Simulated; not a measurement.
# Br6C2H2, PBE: a self-consistent calculation at fixed positions

Program: an electronic-structure code (development build), plane waves with its own PAW datasets. The cell matches entry 1504396 of the Crystallography Open Database, at 0.998 times its volume per atom.

## Input

Lengths are in Å, energies in eV and positions fractional. Keys for the starting density, mixing and convergence are left out.

```yaml
crystal:
  lattice:
    - [3.159783, 5.472903, 0.0]
    - [-3.159783, 5.472903, 0.0]
    - [0.0, 0.0, 7.281159]
  atoms:
    - { symbol: Br, position: [0.69118, 0.94259, 0.0] }
    - { symbol: Br, position: [0.05741, 0.63377, 0.5] }
    - { symbol: Br, position: [0.36623, 0.69118, 0.0] }
    - { symbol: Br, position: [0.30882, 0.05741, 0.5] }
    - { symbol: Br, position: [0.94259, 0.36623, 0.0] }
    - { symbol: Br, position: [0.63377, 0.30882, 0.5] }
    - { symbol: C, position: [0.6667, 0.6666, 0.084] }
    - { symbol: C, position: [0.3334, 0.3333, 0.584] }
    - { symbol: H, position: [0.6667, 0.6666, 0.232] }
    - { symbol: H, position: [0.3334, 0.3333, 0.732] }
kpoints:
  mp_grid: { grid: [4, 4, 3], shift: [0.0, 0.0, 0.0] }
magnetization:
  spin_polarized: false
scf:
  occupations: { method: fermi_dirac }
  lower_state_search: "off"
hamiltonian:
  pseudopotentials: { kind: paw }
  xc: pbe
basis:
  ecutwfc: 420
```

## Result

- Free energy: -17232.0499 eV per cell, -1723.2050 eV per atom (its zero depends on the PAW datasets)
- Energy extrapolated to zero smearing: -17232.0499 eV per cell
- Valence electrons: 52
- k-points at the start of the run: 26
- Spin: not polarised

Electrons near each atom are the smooth valence density's integral over a sphere (radii in Å: Br 1.40, C 1.06, H 0.66). The spheres may overlap, only waves up to 11 Å⁻¹ are summed, and the values aren't ionic charges.

| Atom | Electrons |
|---|---|
| Br 1 | 6.18 |
| Br 2 | 6.18 |
| Br 3 | 6.18 |
| Br 4 | 6.18 |
| Br 5 | 6.18 |
| Br 6 | 6.18 |
| C 7 | 4.09 |
| C 8 | 4.09 |
| H 9 | 0.89 |
| H 10 | 0.89 |

Long-wave Fourier components of the smooth valence density, as its integral over the cell times exp(-iG·r), in electrons:

| h k l | d, Å | Re | Im |
|---|---|---|---|
| 0 1 0 | 5.473 | -5.09 | 0.00 |
| 1 0 0 | 5.473 | -5.09 | 0.00 |
| 1 1 0 | 5.473 | -5.09 | 0.00 |
| 0 1 1 | 4.375 | 3.78 | 9.47 |
| 0 1 -1 | 4.375 | -3.78 | 9.47 |
| 1 0 1 | 4.375 | 3.78 | 9.47 |
| 1 0 -1 | 4.375 | -3.78 | 9.47 |
| 1 1 1 | 4.375 | -3.78 | -9.47 |
| 1 1 -1 | 4.375 | 3.78 | -9.47 |
| 0 0 2 | 3.641 | 23.5 | -5.20 |
| 1 -1 0 | 3.160 | -2.47 | 0.00 |
| 1 2 0 | 3.160 | -2.47 | 0.00 |
| 2 1 0 | 3.160 | -2.47 | 0.00 |
| 0 1 2 | 3.031 | -1.03 | 2.01 |

This state isn't known to be the ground state.
